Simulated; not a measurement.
# ZrZnCu2Ce2As2Cd2O2, PBE: a self-consistent calculation at fixed positions

Program: an electronic-structure code (development build), plane waves with its own PAW datasets. The cell is a stack of two films. It was generated, and needn't be a real material.

## Input

Lengths are in Å, energies in eV and positions fractional. Keys for the starting density, mixing and convergence are left out.

```yaml
crystal:
  lattice:
    - [4.312931, 0.006885, 0.008441]
    - [-0.006885, -4.355195, 0.017174]
    - [0.024335, -0.04951, 12.652525]
  atoms:
    - { symbol: Zr, position: [0.105144, 0.462252, 0.201575] }
    - { symbol: Zn, position: [0.593258, 0.956637, 0.193179] }
    - { symbol: Cu, position: [0.115668, 0.991011, 0.066663] }
    - { symbol: Cu, position: [0.595274, 0.48666, 0.064661] }
    - { symbol: Ce, position: [0.462686, 0.076968, 0.77287] }
    - { symbol: Ce, position: [0.952346, 0.596026, 0.598005] }
    - { symbol: As, position: [0.473039, 0.063333, 0.464464] }
    - { symbol: As, position: [0.01871, 0.596456, 0.903758] }
    - { symbol: Cd, position: [0.513682, 0.591903, 0.335992] }
    - { symbol: Cd, position: [0.967406, 0.071183, 0.331867] }
    - { symbol: O, position: [0.51299, 0.582238, 0.680233] }
    - { symbol: O, position: [0.964175, 0.081076, 0.692853] }
kpoints:
  mp_grid: { grid: [4, 4, 2], shift: [0.0, 0.5, 0.5] }
magnetization:
  spin_polarized: false
scf:
  occupations: { method: fermi_dirac }
  lower_state_search: "off"
hamiltonian:
  pseudopotentials: { kind: paw }
  xc: pbe
basis:
  ecutwfc: 420
```

## Result

- Free energy: -61264.9139 eV per cell, -5105.4095 eV per atom (its zero depends on the PAW datasets)
- Energy extrapolated to zero smearing: -61264.6606 eV per cell
- Valence electrons: 168
- k-points at the start of the run: 16
- Spin: not polarised

Electrons near each atom are the smooth valence density's integral over a sphere (radii in Å: Zr 1.40, Zn 1.40, Cu 1.40, Ce 1.40, As 1.40, Cd 1.40, O 0.95). The spheres may overlap, only waves up to 11 Å⁻¹ are summed, and the values aren't ionic charges.

| Atom | Electrons |
|---|---|
| Zr 1 | 10.25 |
| Zn 2 | 11.53 |
| Cu 3 | 18.35 |
| Cu 4 | 18.32 |
| Ce 5 | 9.23 |
| Ce 6 | 9.32 |
| As 7 | 14.06 |
| As 8 | 13.81 |
| Cd 9 | 19.09 |
| Cd 10 | 19.12 |
| O 11 | 5.66 |
| O 12 | 5.63 |

Long-wave Fourier components of the smooth valence density, as its integral over the cell times exp(-iG·r), in electrons:

| h k l | d, Å | Re | Im |
|---|---|---|---|
| 0 0 1 | 12.652 | 7.80 | -36.9 |
| 0 0 2 | 6.326 | -6.91 | -3.32 |
| 0 1 0 | 4.355 | 4.27 | 5.12 |
| 1 0 0 | 4.313 | -3.47 | 2.02 |
| 0 0 3 | 4.217 | 24.1 | -20.8 |
| 0 1 1 | 4.128 | -14.3 | -2.61 |
| 0 1 -1 | 4.108 | -10.3 | 12.9 |
| 1 0 1 | 4.087 | 16.5 | 3.63 |
| 1 0 -1 | 4.077 | 10.7 | -13.6 |
| 0 1 2 | 3.600 | -4.55 | 1.73 |
| 0 1 -2 | 3.574 | -2.21 | 0.38 |
| 1 0 2 | 3.570 | 1.36 | -3.39 |
| 1 0 -2 | 3.557 | -0.55 | -6.06 |
| 0 0 4 | 3.163 | -14.5 | -20.7 |

This state isn't known to be the ground state.
